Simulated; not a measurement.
# ISi2, PBE with spin-orbit coupling: a self-consistent calculation at fixed positions

Program: an electronic-structure code (development build), plane waves with its own PAW datasets. The cell is a known structure type with other elements put in, at an estimated volume. It was generated, and needn't be a real material.

## Input

Lengths are in Å, energies in eV and positions fractional. Keys for the starting density, mixing and convergence are left out.

```yaml
crystal:
  lattice:
    - [4.255079, 0.0, 0.0]
    - [-2.12754, 3.685009, 0.0]
    - [0.0, 0.0, 4.859204]
  atoms:
    - { symbol: I, position: [0.0, 0.0, 0.0] }
    - { symbol: Si, position: [0.3333, 0.6667, 0.5] }
    - { symbol: Si, position: [0.6666, 0.3333, 0.5] }
kpoints:
  mp_grid: { grid: [5, 5, 4], shift: [0.0, 0.0, 0.5] }
magnetization:
  noncollinear: true
  spin_orbit: true
scf:
  occupations: { method: fermi_dirac, width: 0.1289 }
hamiltonian:
  pseudopotentials: { kind: paw_fr }
  xc: pbe
basis:
  ecutwfc: 420
```

## Result

- Free energy: -8786.2323 eV per cell, -2928.7441 eV per atom (its zero depends on the PAW datasets)
- Energy extrapolated to zero smearing: -8786.1968 eV per cell
- Valence electrons: 25
- k-points at the start of the run: 18
- Spin: spinor wavefunctions, with every site's spin moment under 0.01 μB

Electrons near each atom are the smooth valence density's integral over a sphere (radii in Å: I 1.40, Si 1.40). The spheres may overlap, only waves up to 11 Å⁻¹ are summed, and the values aren't ionic charges.

| Atom | Electrons |
|---|---|
| I 1 | 15.00 |
| Si 2 | 3.12 |
| Si 3 | 3.12 |

Long-wave Fourier components of the smooth valence density, as its integral over the cell times exp(-iG·r), in electrons:

| h k l | d, Å | Re | Im |
|---|---|---|---|
| 0 0 1 | 4.859 | 8.83 | 0.00 |
| 0 1 0 | 3.685 | 10.1 | 0.00 |
| 1 0 0 | 3.685 | 10.1 | 0.00 |
| 1 -1 0 | 3.685 | 10.1 | 0.00 |
| 0 1 1 | 2.936 | 10.9 | 0.00 |
| 0 1 -1 | 2.936 | 10.9 | 0.00 |
| 1 0 1 | 2.936 | 10.9 | 0.00 |
| 1 0 -1 | 2.936 | 10.9 | 0.00 |
| 1 -1 1 | 2.936 | 10.9 | 0.00 |
| 1 -1 -1 | 2.936 | 10.9 | 0.00 |
| 0 0 2 | 2.430 | 9.30 | 0.00 |
| 1 1 0 | 2.127 | 7.06 | 0.00 |
| 1 -2 0 | 2.127 | 7.06 | 0.00 |
| 2 -1 0 | 2.127 | 7.06 | 0.00 |

This state isn't known to be the ground state.
